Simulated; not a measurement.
# Co2, PBE: a self-consistent calculation at fixed positions

Program: an electronic-structure code (development build), plane waves with its own PAW datasets. The cell is a known structure type with other elements put in, at an estimated volume. It was generated, and needn't be a real material.

## Input

Lengths are in Å, energies in eV and positions fractional. Keys for the starting density, mixing and convergence are left out.

```yaml
crystal:
  lattice:
    - [2.39506432, 0.03690098, -0.01302277]
    - [0.0668783, 2.44079426, 0.03527075]
    - [0.02975769, -0.01950534, 3.43144669]
  atoms:
    - { symbol: Co, position: [0.025912937, 0.98479862, 0.012000025], spin: 2.95, spin_axis: [0.88097, -0.46568, -0.08389] }
    - { symbol: Co, position: [0.555007185, 0.485840884, 0.492065977], spin: 2.95, spin_axis: [-0.63683, -0.2617, 0.72523] }
kpoints:
  mp_grid: { grid: [7, 7, 5], shift: [0.0, 0.0, 0.5] }
magnetization:
  noncollinear: true
  spin_orbit: false
scf:
  occupations: { method: methfessel_paxton, width: 0.0263 }
hamiltonian:
  pseudopotentials: { kind: paw }
  xc: pbe
basis:
  ecutwfc: 420
```

## Result

The moments were held by a constraint that the input above leaves out: spin_locking {"lock_directions": true}.

- Free energy: -10251.8715 eV per cell, -5125.9358 eV per atom (its zero depends on the PAW datasets)
- Energy extrapolated to zero smearing: -10251.8714 eV per cell
- Valence electrons: 34
- k-points at the start of the run: 123
- Spin: spinor wavefunctions, with every site's spin moment under 0.01 μB

Electrons near each atom are the smooth valence density's integral over a sphere (radii in Å: Co 1.39). The spheres may overlap, only waves up to 11 Å⁻¹ are summed, and the values aren't ionic charges.

| Atom | Electrons |
|---|---|
| Co 1 | 17.34 |
| Co 2 | 17.34 |

Long-wave Fourier components of the smooth valence density, as its integral over the cell times exp(-iG·r), in electrons:

| h k l | d, Å | Re | Im |
|---|---|---|---|
| 0 0 1 | 3.432 | -0.02 | -1.69 |
| 0 1 0 | 2.440 | -0.01 | 0.07 |
| 1 0 0 | 2.393 | 0.51 | 1.95 |
| 0 1 1 | 1.997 | 18.9 | 1.50 |
| 0 1 -1 | 1.980 | 18.7 | 1.97 |
| 1 0 1 | 1.966 | 18.0 | -4.94 |
| 1 0 -1 | 1.960 | 17.9 | -4.41 |
| 1 1 0 | 1.746 | 16.5 | -2.69 |
| 0 0 2 | 1.716 | 16.3 | -0.42 |
| 1 -1 0 | 1.673 | 15.0 | -5.42 |
| 1 1 1 | 1.562 | 0.08 | 0.47 |
| 1 1 -1 | 1.551 | 0.34 | 2.28 |
| 1 -1 -1 | 1.506 | 0.70 | 2.01 |
| 1 -1 1 | 1.501 | 0.13 | 0.34 |
